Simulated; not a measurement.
# Rh3Cr3As3, r2SCAN: a self-consistent calculation at fixed positions

Program: an electronic-structure code (development build), plane waves with its own PAW datasets. The cell is a slab in vacuum. It was generated, and needn't be a real material.

## Input

Lengths are in Å, energies in eV and positions fractional. Keys for the starting density, mixing and convergence are left out.

```yaml
crystal:
  lattice:
    - [6.516303, 0.0, 0.0]
    - [3.248827, 6.763939, 0.0]
    - [0.0, 0.0, 13.750739]
  atoms:
    - { symbol: Rh, position: [0.001376, 0.153717, 0.030891] }
    - { symbol: Rh, position: [0.892781, 0.710385, 0.227135] }
    - { symbol: Rh, position: [0.372997, 0.536073, 0.14542] }
    - { symbol: Cr, position: [0.19229, 0.2389, 0.224347] }
    - { symbol: Cr, position: [0.520818, 0.85694, 0.098151] }
    - { symbol: Cr, position: [0.746804, 0.110771, 0.214111] }
    - { symbol: As, position: [0.044104, 0.839557, 0.108611] }
    - { symbol: As, position: [0.751315, 0.499026, 0.145585] }
    - { symbol: As, position: [0.390189, 0.234535, 0.052645] }
kpoints:
  mp_grid: { grid: [3, 3, 1], shift: [0.5, 0.5, 0.0] }
magnetization:
  spin_polarized: false
scf:
  occupations: { method: cold, width: 0.0581 }
  lower_state_search: "off"
hamiltonian:
  pseudopotentials: { kind: paw }
  xc: r2scan
basis:
  ecutwfc: 500
```

## Result

- Free energy: -43972.2251 eV per cell, -4885.8028 eV per atom (its zero depends on the PAW datasets)
- Energy extrapolated to zero smearing: -43972.2275 eV per cell
- Valence electrons: 138
- k-points at the start of the run: 5
- Spin: not polarised

Electrons near each atom are the smooth valence density's integral over a sphere (radii in Å: Rh 1.40, Cr 1.40, As 1.40). The spheres may overlap, only waves up to 11 Å⁻¹ are summed, and the values aren't ionic charges.

| Atom | Electrons |
|---|---|
| Rh 1 | 15.92 |
| Rh 2 | 16.19 |
| Rh 3 | 16.21 |
| Cr 4 | 12.68 |
| Cr 5 | 12.82 |
| Cr 6 | 12.77 |
| As 7 | 14.23 |
| As 8 | 14.17 |
| As 9 | 13.87 |

Long-wave Fourier components of the smooth valence density, as its integral over the cell times exp(-iG·r), in electrons:

| h k l | d, Å | Re | Im |
|---|---|---|---|
| 0 0 1 | 13.751 | 79.4 | -93.1 |
| 0 0 2 | 6.875 | -13.7 | -82.1 |
| 0 1 0 | 6.764 | 3.34 | -7.13 |
| 0 1 1 | 6.069 | 9.29 | -3.10 |
| 0 1 -1 | 6.069 | 2.90 | -12.5 |
| 1 0 0 | 5.874 | 10.6 | 2.04 |
| 1 1 0 | 5.867 | -2.83 | 5.69 |
| 1 0 1 | 5.402 | 8.58 | -13.5 |
| 1 0 -1 | 5.402 | -6.71 | 1.96 |
| 1 1 1 | 5.397 | 15.6 | 1.85 |
| 1 1 -1 | 5.397 | -4.62 | -9.31 |
| 0 1 2 | 4.822 | 19.9 | -6.69 |
| 0 1 -2 | 4.822 | 6.72 | -16.4 |
| 0 0 3 | 4.584 | -33.4 | -18.6 |

This state isn't known to be the ground state.
